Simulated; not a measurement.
# SnMn3N, r2SCANh: a self-consistent calculation at fixed positions

Program: an electronic-structure code (development build), plane waves with its own PAW datasets. The cell is strained, with displaced atoms. It was generated, and needn't be a real material.

## Input

Lengths are in Å, energies in eV and positions fractional. Keys for the starting density, mixing and convergence are left out.

```yaml
crystal:
  lattice:
    - [3.872802, -0.063659, 0.097304]
    - [-0.063659, 3.974124, 0.026407]
    - [0.097304, 0.026407, 3.947664]
  atoms:
    - { symbol: Sn, position: [0.967648, 0.034731, 0.029698] }
    - { symbol: Mn, position: [0.956578, 0.515102, 0.464267], spin: 4.5 }
    - { symbol: Mn, position: [0.480742, 0.019199, 0.496303], spin: 4.5 }
    - { symbol: Mn, position: [0.469809, 0.488719, 0.00689], spin: 4.5 }
    - { symbol: "N", position: [0.470326, 0.50346, 0.507766] }
kpoints:
  mp_grid: { grid: [5, 5, 5], shift: [0, 0, 0] }
magnetization:
  spin_polarized: true
scf:
  occupations: { method: gaussian, width: 0.0157 }
hamiltonian:
  pseudopotentials: { kind: paw }
  xc: r2scanh
basis:
  ecutwfc: 500
```

## Result

- Free energy: -18133.7381 eV per cell, -3626.7476 eV per atom (its zero depends on the PAW datasets)
- Energy extrapolated to zero smearing: -18133.7381 eV per cell
- Valence electrons: 64
- k-points at the start of the run: 63
- Spin: collinear
- Total spin moment of the cell: about 3.5 μB

Electrons near each atom are the smooth valence density's integral over a sphere (radii in Å: Sn 1.40, Mn 1.40, N 1.02). The spheres may overlap, only waves up to 11 Å⁻¹ are summed, and the values aren't ionic charges. The spin moments are the program's own, from other spheres that don't overlap.

| Atom | Electrons | Spin moment, μB |
|---|---|---|
| Sn 1 | 12.72 | -0.03 |
| Mn 2 | 15.10 | 2.99 |
| Mn 3 | 14.96 | -3.09 |
| Mn 4 | 14.98 | 3.15 |
| N 5 | 5.25 | -0.02 |

Long-wave Fourier components of the smooth valence density, as its integral over the cell times exp(-iG·r), in electrons:

| h k l | d, Å | Re | Im |
|---|---|---|---|
| 0 1 0 | 3.972 | -6.15 | -3.27 |
| 0 0 1 | 3.944 | -5.80 | -5.15 |
| 1 0 0 | 3.868 | -6.18 | 0.80 |
| 1 0 1 | 2.833 | 2.18 | -4.29 |
| 0 1 1 | 2.819 | 0.29 | -1.26 |
| 1 -1 0 | 2.818 | 1.10 | -0.98 |
| 0 1 -1 | 2.779 | 0.57 | -3.00 |
| 1 1 0 | 2.727 | 0.62 | 1.21 |
| 1 0 -1 | 2.695 | 0.37 | 1.78 |
| 1 -1 1 | 2.322 | 27.6 | 8.80 |
| 1 1 1 | 2.292 | 28.2 | 3.89 |
| 1 -1 -1 | 2.265 | 27.5 | 7.20 |
| 1 1 -1 | 2.197 | 27.6 | 2.35 |
| 0 2 0 | 1.986 | 28.9 | -4.42 |

This state isn't known to be the ground state.
